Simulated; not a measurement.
# SnMn3N, HSE06: a self-consistent calculation at fixed positions

Program: an electronic-structure code (development build), plane waves with its own PAW datasets. The cell is strained, with displaced atoms. It was generated, and needn't be a real material.

## Input

Lengths are in Å, energies in eV and positions fractional. Keys for the starting density, mixing and convergence are left out.

```yaml
crystal:
  lattice:
    - [4.106863, 0.011977, -0.011573]
    - [0.011977, 4.09601, -0.017892]
    - [-0.011573, -0.017892, 4.095486]
  atoms:
    - { symbol: Sn, position: [0.007132, 0.01696, 0.987269] }
    - { symbol: Mn, position: [0.005329, 0.516892, 0.495342], spin: 4.5 }
    - { symbol: Mn, position: [0.476671, 0.986107, 0.485623], spin: -4.5 }
    - { symbol: Mn, position: [0.492658, 0.50483, 0.006502], spin: 4.5 }
    - { symbol: "N", position: [0.47591, 0.496145, 0.489283] }
kpoints:
  mp_grid: { grid: [3, 3, 3], shift: [0, 0, 0] }
magnetization:
  spin_polarized: true
scf:
  occupations: { method: fermi_dirac }
hamiltonian:
  pseudopotentials: { kind: paw }
  xc: hse06
basis:
  ecutwfc: 420
```

## Result

The hybrid ran on the mesh above. Its free energy and density were then corrected to a 5×5×5 mesh, by adding the change that a PBE run showed between the two meshes.

- Free energy: -18107.0703 eV per cell, -3621.4141 eV per atom (its zero depends on the PAW datasets)
- Valence electrons: 64
- k-points at the start of the run: 14
- Spin: collinear
- Total spin moment of the cell: about 4.0 μB

Electrons near each atom are the smooth valence density's integral over a sphere (radii in Å: Sn 1.40, Mn 1.40, N 1.02). The spheres may overlap, only waves up to 11 Å⁻¹ are summed, and the values aren't ionic charges. The spin moments are the program's own, from other spheres that don't overlap.

| Atom | Electrons | Spin moment, μB |
|---|---|---|
| Sn 1 | 12.53 | -0.08 |
| Mn 2 | 14.56 | 3.46 |
| Mn 3 | 14.57 | -3.50 |
| Mn 4 | 14.53 | 3.52 |
| N 5 | 5.09 | -0.03 |

Long-wave Fourier components of the smooth valence density, as its integral over the cell times exp(-iG·r), in electrons:

| h k l | d, Å | Re | Im |
|---|---|---|---|
| 1 0 0 | 4.107 | -5.76 | -3.82 |
| 0 1 0 | 4.096 | -5.86 | 1.52 |
| 0 0 1 | 4.095 | -5.91 | -1.40 |
| 0 1 -1 | 2.909 | 0.89 | -3.08 |
| 1 1 0 | 2.909 | 1.37 | -1.40 |
| 1 0 -1 | 2.908 | 1.10 | -0.38 |
| 1 0 1 | 2.892 | 0.74 | 3.40 |
| 1 -1 0 | 2.892 | 1.07 | 0.36 |
| 0 1 1 | 2.884 | 1.24 | -1.76 |
| 1 1 -1 | 2.383 | 29.8 | -1.50 |
| 1 -1 1 | 2.365 | 29.8 | 2.87 |
| 1 1 1 | 2.360 | 29.5 | 0.48 |
| 1 -1 -1 | 2.360 | 29.8 | 0.85 |
| 2 0 0 | 2.053 | 30.3 | 2.61 |

This state isn't known to be the ground state.
